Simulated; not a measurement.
# C3AsO2SNH8, r2SCAN: a self-consistent calculation at fixed positions

Program: an electronic-structure code (development build), plane waves with its own PAW datasets. The system is an isolated atom, molecule or cluster in a periodic box.

## Input

Lengths are in Å, energies in eV and positions fractional. Keys for the starting density, mixing and convergence are left out.

```yaml
crystal:
  lattice:
    - [10.776276, 0.0, 0.0]
    - [0.0, 14.942775, 0.0]
    - [0.0, 0.0, 13.067905]
  atoms:
    - { symbol: C, position: [0.455501741, 0.538232774, 0.563740174] }
    - { symbol: As, position: [0.46727713, 0.668220751, 0.562953759] }
    - { symbol: O, position: [0.475093126, 0.72189558, 0.449863842] }
    - { symbol: S, position: [0.614370311, 0.49955978, 0.541395935] }
    - { symbol: "N", position: [0.580748648, 0.37896131, 0.532858599] }
    - { symbol: O, position: [0.569120598, 0.352908881, 0.438445931] }
    - { symbol: C, position: [0.461941346, 0.384530945, 0.387866293] }
    - { symbol: C, position: [0.485522324, 0.354831075, 0.600294167] }
    - { symbol: H, position: [0.397306527, 0.517789149, 0.50052105] }
    - { symbol: H, position: [0.42289637, 0.517588884, 0.63044708] }
    - { symbol: H, position: [0.385629689, 0.381478751, 0.435424403] }
    - { symbol: H, position: [0.446157873, 0.353882708, 0.318004455] }
    - { symbol: H, position: [0.470111954, 0.456853782, 0.36598773] }
    - { symbol: H, position: [0.514457218, 0.369444028, 0.681995545] }
    - { symbol: H, position: [0.400737231, 0.376269337, 0.588380093] }
    - { symbol: H, position: [0.474129182, 0.27810442, 0.594036189] }
kpoints:
  mp_grid: { grid: [1, 1, 1], shift: [0.0, 0.0, 0.0] }
magnetization:
  spin_polarized: false
scf:
  occupations: { method: fixed }
  lower_state_search: "off"
hamiltonian:
  pseudopotentials: { kind: paw }
  xc: r2scan
basis:
  ecutwfc: 500
```

## Result

- Free energy: -8168.6253 eV per cell, -510.5391 eV per atom (its zero depends on the PAW datasets)
- Valence electrons: 58
- k-points at the start of the run: 1
- Spin: not polarised

Electrons near each atom are the smooth valence density's integral over a sphere (radii in Å: C 1.06, As 1.40, O 0.95, S 1.32, N 1.02, H 0.66). The spheres may overlap, only waves up to 11 Å⁻¹ are summed, and the values aren't ionic charges.

| Atom | Electrons |
|---|---|
| C 1 | 4.53 |
| As 2 | 14.69 |
| O 3 | 5.61 |
| S 4 | 5.60 |
| N 5 | 5.71 |
| O 6 | 6.13 |
| C 7 | 4.90 |
| C 8 | 4.87 |
| H 9 | 0.89 |
| H 10 | 1.01 |
| H 11 | 0.97 |
| H 12 | 0.95 |
| H 13 | 0.85 |
| H 14 | 0.82 |
| H 15 | 1.05 |
| H 16 | 0.81 |

Long-wave Fourier components of the smooth valence density, as the integral over the cell of the density times exp(-iG·r), in electrons:

| h k l | d, Å | Re | Im |
|---|---|---|---|
| 0 1 0 | 14.943 | -35.9 | 2.06 |
| 0 0 1 | 13.068 | -50.2 | 5.81 |
| 1 0 0 | 10.776 | -51.7 | -0.15 |
| 0 1 1 | 9.837 | 27.0 | -7.79 |
| 0 1 -1 | 9.837 | 34.7 | 0.97 |
| 1 1 0 | 8.741 | 36.7 | -4.22 |
| 1 -1 0 | 8.741 | 25.9 | 1.63 |
| 1 0 1 | 8.314 | 45.0 | -5.63 |
| 1 0 -1 | 8.314 | 44.4 | 4.65 |
| 0 2 0 | 7.471 | -4.55 | 5.91 |
| 1 1 1 | 7.265 | -28.4 | 10.3 |
| 1 1 -1 | 7.265 | -35.7 | 1.22 |
| 1 -1 1 | 7.265 | -25.0 | 0.50 |
| 1 -1 -1 | 7.265 | -18.2 | -5.48 |

This state isn't known to be the ground state.
